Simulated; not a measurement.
# Ga4MgLi, PBE0: a self-consistent calculation at fixed positions

Program: an electronic-structure code (development build), plane waves with its own PAW datasets. The cell is a known structure type with other elements put in, then strained and with its atoms displaced. It was generated, and needn't be a real material.

## Input

Lengths are in Å, energies in eV and positions fractional. Keys for the starting density, mixing and convergence are left out.

```yaml
crystal:
  lattice:
    - [4.288272, 0.002178, -0.000575]
    - [-2.14225, 3.712598, -0.000479]
    - [-0.000916, -0.00141, 6.828841]
  atoms:
    - { symbol: Ga, position: [0.68186, 0.337283, 0.231621] }
    - { symbol: Ga, position: [0.698407, 0.374415, 0.780308] }
    - { symbol: Ga, position: [0.346883, 0.664514, 0.311084] }
    - { symbol: Ga, position: [0.310821, 0.665015, 0.696139] }
    - { symbol: Mg, position: [0.017272, 0.057204, 0.986834] }
    - { symbol: Li, position: [0.022547, 0.970966, 0.518524] }
kpoints:
  mp_grid: { grid: [3, 3, 2], shift: [0, 0, 0] }
magnetization:
  spin_polarized: false
scf:
  occupations: { method: fermi_dirac }
hamiltonian:
  pseudopotentials: { kind: paw }
  xc: pbe0
basis:
  ecutwfc: 420
```

## Result

The hybrid ran on the mesh above. Its free energy and density were then corrected to a 5×5×3 mesh, by adding the change that a PBE run showed between the two meshes.

- Free energy: -17263.8015 eV per cell, -2877.3003 eV per atom (its zero depends on the PAW datasets)
- Valence electrons: 65
- k-points at the start of the run: 10
- Spin: not polarised

Electrons near each atom are the smooth valence density's integral over a sphere (radii in Å: Ga 1.40, Mg 1.40, Li 1.40). The spheres may overlap, only waves up to 11 Å⁻¹ are summed, and the values aren't ionic charges.

| Atom | Electrons |
|---|---|
| Ga 1 | 12.07 |
| Ga 2 | 12.13 |
| Ga 3 | 12.12 |
| Ga 4 | 12.17 |
| Mg 5 | 8.81 |
| Li 6 | 2.71 |

Long-wave Fourier components of the smooth valence density, as its integral over the cell times exp(-iG·r), in electrons:

| h k l | d, Å | Re | Im |
|---|---|---|---|
| 0 0 1 | 6.829 | 1.65 | 1.11 |
| 1 0 0 | 3.715 | -7.28 | -0.04 |
| 0 1 0 | 3.714 | -13.5 | -0.73 |
| 1 -1 0 | 3.712 | -11.1 | 1.08 |
| 0 0 2 | 3.414 | -23.8 | 2.83 |
| 1 0 -1 | 3.264 | 6.60 | 4.59 |
| 0 1 -1 | 3.263 | 7.93 | -10.0 |
| 1 0 1 | 3.263 | 8.45 | 11.5 |
| 0 1 1 | 3.262 | 5.11 | -11.9 |
| 1 -1 -1 | 3.261 | 5.83 | -5.90 |
| 1 -1 1 | 3.261 | 8.57 | -5.75 |
| 1 0 -2 | 2.515 | 20.6 | -3.79 |
| 0 1 -2 | 2.514 | 22.7 | 0.54 |
| 1 0 2 | 2.514 | 18.1 | -5.46 |

This state isn't known to be the ground state.
